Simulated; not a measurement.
# Zn2W4S8, a composed functional: a self-consistent calculation at fixed positions

Program: an electronic-structure code (development build), plane waves with its own PAW datasets. The cell is a known structure type with other elements put in, at an estimated volume. It was generated, and needn't be a real material.

## Input

Lengths are in Å, energies in eV and positions fractional. Keys for the starting density, mixing and convergence are left out.

```yaml
crystal:
  lattice:
    - [0.0, 5.08928827, 5.08928827]
    - [5.08928827, 0.0, 5.08928827]
    - [5.08928827, 5.08928827, 0.0]
  atoms:
    - { symbol: Zn, position: [0.125, 0.125, 0.125] }
    - { symbol: Zn, position: [0.875, 0.875, 0.875] }
    - { symbol: W, position: [0.5, 0.5, 0.5] }
    - { symbol: W, position: [0.0, 0.5, 0.5] }
    - { symbol: W, position: [0.5, 0.5, 0.0] }
    - { symbol: W, position: [0.5, 0.0, 0.5] }
    - { symbol: S, position: [0.25958, 0.25958, 0.25958] }
    - { symbol: S, position: [0.27874, 0.74042, 0.74042] }
    - { symbol: S, position: [0.25958, 0.25958, 0.72126] }
    - { symbol: S, position: [0.74042, 0.27874, 0.74042] }
    - { symbol: S, position: [0.72126, 0.25958, 0.25958] }
    - { symbol: S, position: [0.74042, 0.74042, 0.74042] }
    - { symbol: S, position: [0.25958, 0.72126, 0.25958] }
    - { symbol: S, position: [0.74042, 0.74042, 0.27874] }
kpoints:
  mp_grid: { grid: [3, 3, 3], shift: [0.0, 0.0, 0.0] }
magnetization:
  spin_polarized: false
scf:
  occupations: { method: fermi_dirac }
  lower_state_search: "off"
hamiltonian:
  pseudopotentials: { kind: paw }
  xc: { exchange: { rpw86: 0.47, slater: 0.53 }, correlation: pbe }
basis:
  ecutwfc: 420
```

## Result

- Free energy: -54573.5927 eV per cell, -3898.1138 eV per atom (its zero depends on the PAW datasets)
- Energy extrapolated to zero smearing: -54573.4434 eV per cell
- Valence electrons: 128
- k-points at the start of the run: 4
- Spin: not polarised

Electrons near each atom are the smooth valence density's integral over a sphere (radii in Å: Zn 1.40, W 1.40, S 1.32). The spheres may overlap, only waves up to 11 Å⁻¹ are summed, and the values aren't ionic charges.

| Atom | Electrons |
|---|---|
| Zn 1 | 11.40 |
| Zn 2 | 11.40 |
| W 3 | 12.50 |
| W 4 | 12.50 |
| W 5 | 12.50 |
| W 6 | 12.50 |
| S 7 | 5.56 |
| S 8 | 5.56 |
| S 9 | 5.56 |
| S 10 | 5.56 |
| S 11 | 5.56 |
| S 12 | 5.56 |
| S 13 | 5.56 |
| S 14 | 5.56 |

Long-wave Fourier components of the smooth valence density, as its integral over the cell times exp(-iG·r), in electrons:

| h k l | d, Å | Re | Im |
|---|---|---|---|
| 0 0 1 | 5.877 | -11.5 | 0.00 |
| 0 1 0 | 5.877 | -11.5 | 0.00 |
| 1 0 0 | 5.877 | -11.5 | 0.00 |
| 1 1 1 | 5.877 | 11.5 | 0.00 |
| 0 1 -1 | 3.599 | 18.6 | 0.00 |
| 1 0 -1 | 3.599 | 18.6 | 0.00 |
| 1 1 2 | 3.599 | -18.6 | 0.00 |
| 1 2 1 | 3.599 | -18.6 | 0.00 |
| 1 -1 0 | 3.599 | 18.6 | 0.00 |
| 2 1 1 | 3.599 | -18.6 | 0.00 |
| 1 2 2 | 3.069 | -26.3 | 0.00 |
| 2 1 2 | 3.069 | -26.3 | 0.00 |
| 0 1 2 | 3.069 | -26.3 | 0.00 |
| 0 2 1 | 3.069 | -26.3 | 0.00 |

This state isn't known to be the ground state.
